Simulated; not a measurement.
# Mg2Sb2SrZn, PBE: a self-consistent calculation at fixed positions

Program: an electronic-structure code (development build), plane waves with its own PAW datasets. The cell is a crystal's, with a point defect. It was generated, and needn't be a real material.

## Input

Lengths are in Å, energies in eV and positions fractional. Keys for the starting density, mixing and convergence are left out.

```yaml
crystal:
  lattice:
    - [5.040694, -0.004957, 0.004704]
    - [-2.52464, 4.320914, -0.009378]
    - [0.007837, -0.013515, 8.379726]
  atoms:
    - { symbol: Mg, position: [0.354684, 0.676746, 0.631276] }
    - { symbol: Mg, position: [0.665211, 0.344668, 0.364898] }
    - { symbol: Sb, position: [0.333573, 0.664305, 0.26339] }
    - { symbol: Sb, position: [0.663789, 0.323886, 0.741026] }
    - { symbol: Sr, position: [0.991768, 0.999248, 0.990086] }
    - { symbol: Zn, position: [0.877519, 0.929201, 0.433421] }
kpoints:
  mp_grid: { grid: [4, 4, 2], shift: [0.0, 0.0, 0.5] }
magnetization:
  spin_polarized: false
scf:
  occupations: { method: fermi_dirac }
  lower_state_search: "off"
hamiltonian:
  pseudopotentials: { kind: paw }
  xc: pbe
basis:
  ecutwfc: 420
```

## Result

- Free energy: -23682.1661 eV per cell, -3947.0277 eV per atom (its zero depends on the PAW datasets)
- Energy extrapolated to zero smearing: -23682.1482 eV per cell
- Valence electrons: 72
- k-points at the start of the run: 16
- Spin: not polarised

Electrons near each atom are the smooth valence density's integral over a sphere (radii in Å: Mg 1.40, Sb 1.40, Sr 1.40, Zn 1.40). The spheres may overlap, only waves up to 11 Å⁻¹ are summed, and the values aren't ionic charges.

| Atom | Electrons |
|---|---|
| Mg 1 | 8.76 |
| Mg 2 | 8.85 |
| Sb 3 | 13.13 |
| Sb 4 | 13.13 |
| Sr 5 | 7.94 |
| Zn 6 | 11.13 |

Long-wave Fourier components of the smooth valence density, as its integral over the cell times exp(-iG·r), in electrons:

| h k l | d, Å | Re | Im |
|---|---|---|---|
| 0 0 1 | 8.380 | -16.2 | -4.17 |
| 1 -1 0 | 4.357 | -2.85 | 3.73 |
| 1 0 0 | 4.350 | -7.13 | 7.77 |
| 0 1 0 | 4.318 | -3.73 | 4.41 |
| 0 0 2 | 4.190 | -11.1 | 8.64 |
| 1 -1 1 | 3.871 | 12.0 | -6.70 |
| 1 -1 -1 | 3.861 | -6.28 | 0.97 |
| 1 0 -1 | 3.861 | 12.3 | -2.63 |
| 1 0 1 | 3.861 | 0.05 | -8.85 |
| 0 1 -1 | 3.844 | -6.44 | -2.75 |
| 0 1 1 | 3.834 | 14.2 | -6.09 |
| 1 -1 2 | 3.025 | 28.2 | 8.53 |
| 1 0 -2 | 3.018 | 32.3 | -1.73 |
| 1 0 2 | 3.018 | 4.57 | 9.46 |

This state isn't known to be the ground state.
